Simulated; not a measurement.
# AuGd2Si4Al6, PBE: a self-consistent calculation at fixed positions

Program: an electronic-structure code (development build), plane waves with its own PAW datasets. The cell matches entry 4312596 of the Crystallography Open Database, at 0.988 times its volume per atom.

## Input

Lengths are in Å, energies in eV and positions fractional. Keys for the starting density, mixing and convergence are left out.

```yaml
crystal:
  lattice:
    - [4.158689, 0.0, 0.0]
    - [-2.079345, 3.601531, 0.0]
    - [-2.079345, 1.20051, 16.798848]
  atoms:
    - { symbol: Au, position: [0.0, 0.0, 0.0] }
    - { symbol: Gd, position: [0.43407, 0.56593, 0.30231] }
    - { symbol: Gd, position: [0.56593, 0.43407, 0.69769] }
    - { symbol: Si, position: [0.13538, 0.86462, 0.40614] }
    - { symbol: Si, position: [0.86462, 0.13538, 0.59386] }
    - { symbol: Si, position: [0.73343, 0.26657, 0.20019] }
    - { symbol: Si, position: [0.26657, 0.73343, 0.79981] }
    - { symbol: Al, position: [0.81469, 0.18531, 0.44397] }
    - { symbol: Al, position: [0.18531, 0.81469, 0.55603] }
    - { symbol: Al, position: [0.68268, 0.31732, 0.04794] }
    - { symbol: Al, position: [0.31732, 0.68268, 0.95206] }
    - { symbol: Al, position: [0.05126, 0.94874, 0.15378] }
    - { symbol: Al, position: [0.94874, 0.05126, 0.84622] }
kpoints:
  mp_grid: { grid: [5, 5, 1], shift: [0.0, 0.0, 0.0] }
magnetization:
  spin_polarized: false
scf:
  occupations: { method: fermi_dirac }
  lower_state_search: "off"
hamiltonian:
  pseudopotentials: { kind: paw }
  xc: pbe
basis:
  ecutwfc: 420
```

## Result

- Free energy: -37573.3279 eV per cell, -2890.2560 eV per atom (its zero depends on the PAW datasets)
- Energy extrapolated to zero smearing: -37572.4421 eV per cell
- Valence electrons: 89
- k-points at the start of the run: 9
- Spin: not polarised

Electrons near each atom are the smooth valence density's integral over a sphere (radii in Å: Au 1.40, Gd 1.40, Si 1.40, Al 1.40). The spheres may overlap, only waves up to 11 Å⁻¹ are summed, and the values aren't ionic charges.

| Atom | Electrons |
|---|---|
| Au 1 | 18.33 |
| Gd 2 | 15.89 |
| Gd 3 | 15.89 |
| Si 4 | 3.56 |
| Si 5 | 3.56 |
| Si 6 | 3.51 |
| Si 7 | 3.51 |
| Al 8 | 2.23 |
| Al 9 | 2.23 |
| Al 10 | 2.35 |
| Al 11 | 2.35 |
| Al 12 | 2.19 |
| Al 13 | 2.19 |

Long-wave Fourier components of the smooth valence density, as its integral over the cell times exp(-iG·r), in electrons:

| h k l | d, Å | Re | Im |
|---|---|---|---|
| 0 0 1 | 16.799 | 6.60 | 0.00 |
| 0 0 2 | 8.399 | -5.36 | 0.00 |
| 0 0 3 | 5.600 | 34.8 | 0.00 |
| 0 0 4 | 4.200 | 19.1 | 0.00 |
| 1 -1 -1 | 3.592 | -5.06 | 0.00 |
| 0 1 0 | 3.592 | -5.05 | 0.00 |
| 1 0 0 | 3.592 | -5.05 | 0.00 |
| 1 -1 0 | 3.565 | 24.8 | 0.00 |
| 1 0 -1 | 3.565 | 24.8 | 0.00 |
| 0 1 1 | 3.565 | 24.8 | 0.00 |
| 1 -1 -2 | 3.463 | 11.1 | 0.00 |
| 1 0 1 | 3.463 | 11.1 | 0.00 |
| 0 1 -1 | 3.463 | 11.1 | 0.00 |
| 1 -1 1 | 3.392 | 21.1 | 0.00 |

This state isn't known to be the ground state.
